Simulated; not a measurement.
# Pa, PBE: a self-consistent calculation at fixed positions

Program: an electronic-structure code (development build), plane waves with its own PAW datasets. The cell matches entry 2310022 of the Crystallography Open Database, at 1.027 times its volume per atom.

## Input

Lengths are in Å, energies in eV and positions fractional. Keys for the starting density, mixing and convergence are left out.

```yaml
crystal:
  lattice:
    - [-1.980024, 1.980024, 1.633457]
    - [1.980024, -1.980024, 1.633457]
    - [1.980024, 1.980024, -1.633457]
  atoms:
    - { symbol: Pa, position: [0.0, 0.0, 0.0] }
kpoints:
  mp_grid: { grid: [7, 7, 6], shift: [0.5, 0.5, 0.0] }
magnetization:
  spin_polarized: false
scf:
  occupations: { method: fermi_dirac }
  lower_state_search: "off"
hamiltonian:
  pseudopotentials: { kind: paw }
  xc: pbe
basis:
  ecutwfc: 420
```

## Result

- Free energy: -13647.8317 eV per cell, -13647.8317 eV per atom (its zero depends on the PAW datasets)
- Energy extrapolated to zero smearing: -13647.7902 eV per cell
- Valence electrons: 13
- k-points at the start of the run: 88
- Spin: not polarised

Electrons near each atom are the smooth valence density's integral over a sphere (radii in Å: Pa 1.40). The spheres may overlap, only waves up to 11 Å⁻¹ are summed, and the values aren't ionic charges.

| Atom | Electrons |
|---|---|
| Pa 1 | 9.97 |

Long-wave Fourier components of the smooth valence density, as its integral over the cell times exp(-iG·r), in electrons:

| h k l | d, Å | Re | Im |
|---|---|---|---|
| 0 0 1 | 2.800 | 4.06 | 0.00 |
| 1 -1 0 | 2.800 | 4.06 | 0.00 |
| 0 1 0 | 2.520 | 3.17 | 0.00 |
| 0 1 -1 | 2.520 | 3.17 | 0.00 |
| 1 0 0 | 2.520 | 3.17 | 0.00 |
| 1 0 -1 | 2.520 | 3.17 | 0.00 |
| 1 -1 1 | 1.980 | 1.53 | 0.00 |
| 1 -1 -1 | 1.980 | 1.53 | 0.00 |
| 1 1 -1 | 1.633 | 0.60 | 0.00 |
| 0 1 1 | 1.557 | 0.39 | 0.00 |
| 0 1 -2 | 1.557 | 0.39 | 0.00 |
| 1 0 1 | 1.557 | 0.39 | 0.00 |
| 1 0 -2 | 1.557 | 0.39 | 0.00 |
| 1 -2 0 | 1.557 | 0.39 | 0.00 |

This state isn't known to be the ground state.
